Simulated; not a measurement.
# Ge4SnMg, PBE: a self-consistent calculation at fixed positions

Program: an electronic-structure code (development build), plane waves with its own PAW datasets. The cell is a known structure type with other elements put in, then strained and with its atoms displaced. It was generated, and needn't be a real material.

## Input

Lengths are in Å, energies in eV and positions fractional. Keys for the starting density, mixing and convergence are left out.

```yaml
crystal:
  lattice:
    - [0.139564, 3.76495, 3.723048]
    - [3.803235, 0.043777, 3.818836]
    - [3.679999, 3.737503, 0.167012]
  atoms:
    - { symbol: Ge, position: [0.667394, 0.532427, 0.649967] }
    - { symbol: Ge, position: [0.067582, 0.673998, 0.642939] }
    - { symbol: Ge, position: [0.573529, 0.657673, 0.20223] }
    - { symbol: Ge, position: [0.602046, 0.228244, 0.525686] }
    - { symbol: Sn, position: [0.953593, 0.021172, 0.008886] }
    - { symbol: Mg, position: [0.226653, 0.281384, 0.23795] }
kpoints:
  mp_grid: { grid: [4, 4, 4], shift: [0.5, 0.5, 0.5] }
magnetization:
  spin_polarized: false
scf:
  occupations: { method: gaussian, width: 0.0985 }
  lower_state_search: "off"
hamiltonian:
  pseudopotentials: { kind: paw }
  xc: pbe
basis:
  ecutwfc: 420
```

## Result

- Free energy: -25122.6203 eV per cell, -4187.1034 eV per atom (its zero depends on the PAW datasets)
- Energy extrapolated to zero smearing: -25122.6157 eV per cell
- Valence electrons: 80
- k-points at the start of the run: 32
- Spin: not polarised

Electrons near each atom are the smooth valence density's integral over a sphere (radii in Å: Ge 1.40, Sn 1.40, Mg 1.40). The spheres may overlap, only waves up to 11 Å⁻¹ are summed, and the values aren't ionic charges.

| Atom | Electrons |
|---|---|
| Ge 1 | 13.41 |
| Ge 2 | 13.16 |
| Ge 3 | 13.69 |
| Ge 4 | 13.70 |
| Sn 5 | 12.35 |
| Mg 6 | 9.01 |

Long-wave Fourier components of the smooth valence density, as its integral over the cell times exp(-iG·r), in electrons:

| h k l | d, Å | Re | Im |
|---|---|---|---|
| 1 1 1 | 4.402 | -9.19 | -2.78 |
| 0 1 0 | 4.334 | -12.4 | 1.32 |
| 1 0 0 | 4.184 | -3.57 | 12.0 |
| 0 0 1 | 4.143 | -10.6 | 0.42 |
| 1 0 1 | 3.729 | 3.95 | 3.99 |
| 1 1 0 | 3.680 | 11.0 | 1.11 |
| 0 1 1 | 3.665 | 8.85 | -1.38 |
| 1 2 1 | 2.695 | 15.5 | -11.1 |
| 2 1 1 | 2.644 | 13.4 | 4.19 |
| 1 1 2 | 2.618 | 14.3 | 12.2 |
| 1 -1 0 | 2.609 | 13.0 | -8.86 |
| 0 1 -1 | 2.595 | 17.5 | 7.95 |
| 1 0 -1 | 2.509 | 15.5 | -12.4 |
| 2 2 1 | 2.279 | 18.1 | -13.3 |

This state isn't known to be the ground state.
